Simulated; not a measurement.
# Ba2Pt2As2, PBEsol: a self-consistent calculation at fixed positions

Program: an electronic-structure code (development build), plane waves with its own PAW datasets. The cell is a known structure type with other elements put in, at an estimated volume. It was generated, and needn't be a real material.

## Input

Lengths are in Å, energies in eV and positions fractional. Keys for the starting density, mixing and convergence are left out.

```yaml
crystal:
  lattice:
    - [2.242352, 3.883864, 0.0]
    - [-2.242352, 3.883864, 0.0]
    - [0.0, 0.0, 8.79488]
  atoms:
    - { symbol: Ba, position: [0.0, 0.0, 0.0] }
    - { symbol: Ba, position: [0.0, 0.0, 0.5] }
    - { symbol: Pt, position: [0.3333, 0.3334, 0.25] }
    - { symbol: Pt, position: [0.6666, 0.6667, 0.75] }
    - { symbol: As, position: [0.3333, 0.3334, 0.75] }
    - { symbol: As, position: [0.6666, 0.6667, 0.25] }
kpoints:
  mp_grid: { grid: [5, 5, 2], shift: [0.0, 0.0, 0.5] }
magnetization:
  spin_polarized: false
scf:
  occupations: { method: gaussian, width: 0.0404 }
  lower_state_search: "off"
hamiltonian:
  pseudopotentials: { kind: paw }
  xc: pbesol
basis:
  ecutwfc: 420
```

## Result

- Free energy: -46124.4550 eV per cell, -7687.4092 eV per atom (its zero depends on the PAW datasets)
- Energy extrapolated to zero smearing: -46124.4523 eV per cell
- Valence electrons: 86
- k-points at the start of the run: 9
- Spin: not polarised

Electrons near each atom are the smooth valence density's integral over a sphere (radii in Å: Ba 1.40, Pt 1.40, As 1.40). The spheres may overlap, only waves up to 11 Å⁻¹ are summed, and the values aren't ionic charges.

| Atom | Electrons |
|---|---|
| Ba 1 | 7.39 |
| Ba 2 | 7.39 |
| Pt 3 | 16.97 |
| Pt 4 | 16.97 |
| As 5 | 14.11 |
| As 6 | 14.11 |

Long-wave Fourier components of the smooth valence density, as its integral over the cell times exp(-iG·r), in electrons:

| h k l | d, Å | Re | Im |
|---|---|---|---|
| 0 0 2 | 4.397 | -41.1 | 0.00 |
| 0 1 0 | 3.884 | -14.7 | 0.01 |
| 1 0 0 | 3.884 | -14.7 | -0.01 |
| 1 1 0 | 3.884 | -14.7 | 0.00 |
| 0 1 1 | 3.553 | -2.36 | 0.00 |
| 0 1 -1 | 3.553 | 2.36 | 0.00 |
| 1 0 1 | 3.553 | -2.36 | 0.00 |
| 1 0 -1 | 3.553 | 2.36 | 0.00 |
| 1 1 1 | 3.553 | 2.36 | 0.00 |
| 1 1 -1 | 3.553 | -2.36 | 0.00 |
| 0 1 2 | 2.911 | 26.8 | -0.01 |
| 0 1 -2 | 2.911 | 26.8 | -0.01 |
| 1 0 2 | 2.911 | 26.8 | 0.01 |
| 1 0 -2 | 2.911 | 26.8 | 0.01 |

This state isn't known to be the ground state.
